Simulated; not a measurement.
# CaMgC2O6, PBE: a self-consistent calculation at fixed positions

Program: an electronic-structure code (development build), plane waves with its own PAW datasets. The cell matches entry 9001010 of the Crystallography Open Database, at 0.988 times its volume per atom.

## Input

Lengths are in Å, energies in eV and positions fractional. Keys for the starting density, mixing and convergence are left out.

```yaml
crystal:
  lattice:
    - [2.398639, 4.154563, 0.0]
    - [-2.398639, 4.154563, 0.0]
    - [0.0, -2.769706, 5.356204]
  atoms:
    - { symbol: Ca, position: [0.0, 0.0, 0.0] }
    - { symbol: Mg, position: [0.5, 0.5, 0.5] }
    - { symbol: C, position: [0.24305, 0.24305, 0.72915] }
    - { symbol: C, position: [0.75695, 0.75695, 0.27085] }
    - { symbol: O, position: [0.48975, 0.96165, 0.73245] }
    - { symbol: O, position: [0.28105, 0.48975, 0.73245] }
    - { symbol: O, position: [0.96165, 0.28105, 0.73245] }
    - { symbol: O, position: [0.51025, 0.03835, 0.26755] }
    - { symbol: O, position: [0.71895, 0.51025, 0.26755] }
    - { symbol: O, position: [0.03835, 0.71895, 0.26755] }
kpoints:
  mp_grid: { grid: [5, 5, 4], shift: [0.0, 0.0, 0.5] }
magnetization:
  spin_polarized: false
scf:
  occupations: { method: fermi_dirac }
  lower_state_search: "off"
hamiltonian:
  pseudopotentials: { kind: paw }
  xc: pbe
basis:
  ecutwfc: 420
```

## Result

- Free energy: -7653.8442 eV per cell, -765.3844 eV per atom (its zero depends on the PAW datasets)
- Energy extrapolated to zero smearing: -7653.8442 eV per cell
- Valence electrons: 64
- k-points at the start of the run: 50
- Spin: not polarised

Electrons near each atom are the smooth valence density's integral over a sphere (radii in Å: Ca 1.40, Mg 1.40, C 1.06, O 0.95). The spheres may overlap, only waves up to 11 Å⁻¹ are summed, and the values aren't ionic charges.

| Atom | Electrons |
|---|---|
| Ca 1 | 8.50 |
| Mg 2 | 9.53 |
| C 3 | 6.10 |
| C 4 | 6.10 |
| O 5 | 6.02 |
| O 6 | 6.02 |
| O 7 | 6.02 |
| O 8 | 6.02 |
| O 9 | 6.02 |
| O 10 | 6.02 |

Long-wave Fourier components of the smooth valence density, as its integral over the cell times exp(-iG·r), in electrons:

| h k l | d, Å | Re | Im |
|---|---|---|---|
| 0 0 1 | 5.356 | -5.19 | 0.00 |
| 1 1 -1 | 4.022 | -3.08 | 0.00 |
| 0 1 0 | 4.022 | -3.08 | 0.00 |
| 1 0 0 | 4.022 | -3.08 | 0.00 |
| 1 1 0 | 3.690 | 1.64 | 0.00 |
| 0 1 -1 | 3.690 | 1.64 | 0.00 |
| 1 0 -1 | 3.690 | 1.64 | 0.00 |
| 0 1 1 | 2.888 | 23.4 | 0.00 |
| 1 0 1 | 2.888 | 23.4 | 0.00 |
| 1 1 -2 | 2.888 | 23.4 | 0.00 |
| 0 0 2 | 2.678 | -16.0 | 0.00 |
| 0 1 -2 | 2.542 | 2.07 | 0.00 |
| 1 0 -2 | 2.542 | 2.07 | 0.00 |
| 1 1 1 | 2.542 | 2.07 | 0.00 |

This state isn't known to be the ground state.
